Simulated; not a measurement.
# Ir2O4, r2SCAN +U with spin-orbit coupling: a self-consistent calculation at fixed positions

Program: an electronic-structure code (development build), plane waves with its own PAW datasets. The cell is a known structure type with other elements put in, at an estimated volume. It was generated, and needn't be a real material.

## Input

Lengths are in Å, energies in eV and positions fractional. Keys for the starting density, mixing and convergence are left out.

```yaml
crystal:
  lattice:
    - [4.62537326, 0.0, 0.0]
    - [0.0, 4.62537326, 0.0]
    - [0.0, 0.0, 3.04049687]
  atoms:
    - { symbol: Ir, position: [0.0, 0.0, 0.0] }
    - { symbol: Ir, position: [0.5, 0.5, 0.5] }
    - { symbol: O, position: [0.304, 0.304, 0.0] }
    - { symbol: O, position: [0.696, 0.696, 0.0] }
    - { symbol: O, position: [0.804, 0.196, 0.5] }
    - { symbol: O, position: [0.196, 0.804, 0.5] }
kpoints:
  mp_grid: { grid: [4, 4, 6], shift: [0.0, 0.0, 0.5] }
magnetization:
  noncollinear: true
  spin_orbit: true
scf:
  occupations: { method: fermi_dirac }
hamiltonian:
  pseudopotentials: { kind: paw_fr }
  xc: r2scan
  hubbard:
    projectors: all-electron-ortho-atomic
    sites: [{ species: Ir, l: d, u_eff: 3.41 }]
basis:
  ecutwfc: 500
```

## Result

- Free energy: -26112.3845 eV per cell, -4352.0641 eV per atom (its zero depends on the PAW datasets)
- Energy extrapolated to zero smearing: -26112.3400 eV per cell
- Valence electrons: 58
- k-points at the start of the run: 18
- Spin: spinor wavefunctions, with every site's spin moment under 0.01 μB

Electrons near each atom are the smooth valence density's integral over a sphere (radii in Å: Ir 1.40, O 0.95). The spheres may overlap, only waves up to 11 Å⁻¹ are summed, and the values aren't ionic charges.

| Atom | Electrons |
|---|---|
| Ir 1 | 16.53 |
| Ir 2 | 16.53 |
| O 3 | 5.79 |
| O 4 | 5.79 |
| O 5 | 5.79 |
| O 6 | 5.79 |

Eigenvalues of the Hubbard occupation matrices (spin and orbital together):

- Ir 1 5d: 0.39 0.39 0.40 0.40 0.79 0.79 0.94 0.94 0.98 0.98
- Ir 2 5d: 0.39 0.39 0.40 0.40 0.79 0.79 0.94 0.94 0.98 0.98

Long-wave Fourier components of the smooth valence density, as its integral over the cell times exp(-iG·r), in electrons:

| h k l | d, Å | Re | Im |
|---|---|---|---|
| 1 1 0 | 3.271 | 23.1 | 0.00 |
| 1 -1 0 | 3.271 | 23.1 | 0.00 |
| 0 1 1 | 2.541 | 11.2 | 0.00 |
| 0 1 -1 | 2.541 | 11.2 | 0.00 |
| 1 0 1 | 2.541 | 11.2 | 0.00 |
| 1 0 -1 | 2.541 | 11.2 | 0.00 |
| 0 2 0 | 2.313 | 3.46 | 0.00 |
| 2 0 0 | 2.313 | 3.46 | 0.00 |
| 1 1 1 | 2.227 | -12.1 | 0.00 |
| 1 1 -1 | 2.227 | -12.1 | 0.00 |
| 1 -1 1 | 2.227 | 12.1 | 0.00 |
| 1 -1 -1 | 2.227 | 12.1 | 0.00 |
| 1 2 0 | 2.068 | 7.49 | 0.00 |
| 1 -2 0 | 2.068 | -7.49 | 0.00 |

A later search on this cell and these settings reached a state 6.0 meV per atom lower, so the state above isn't the ground state.
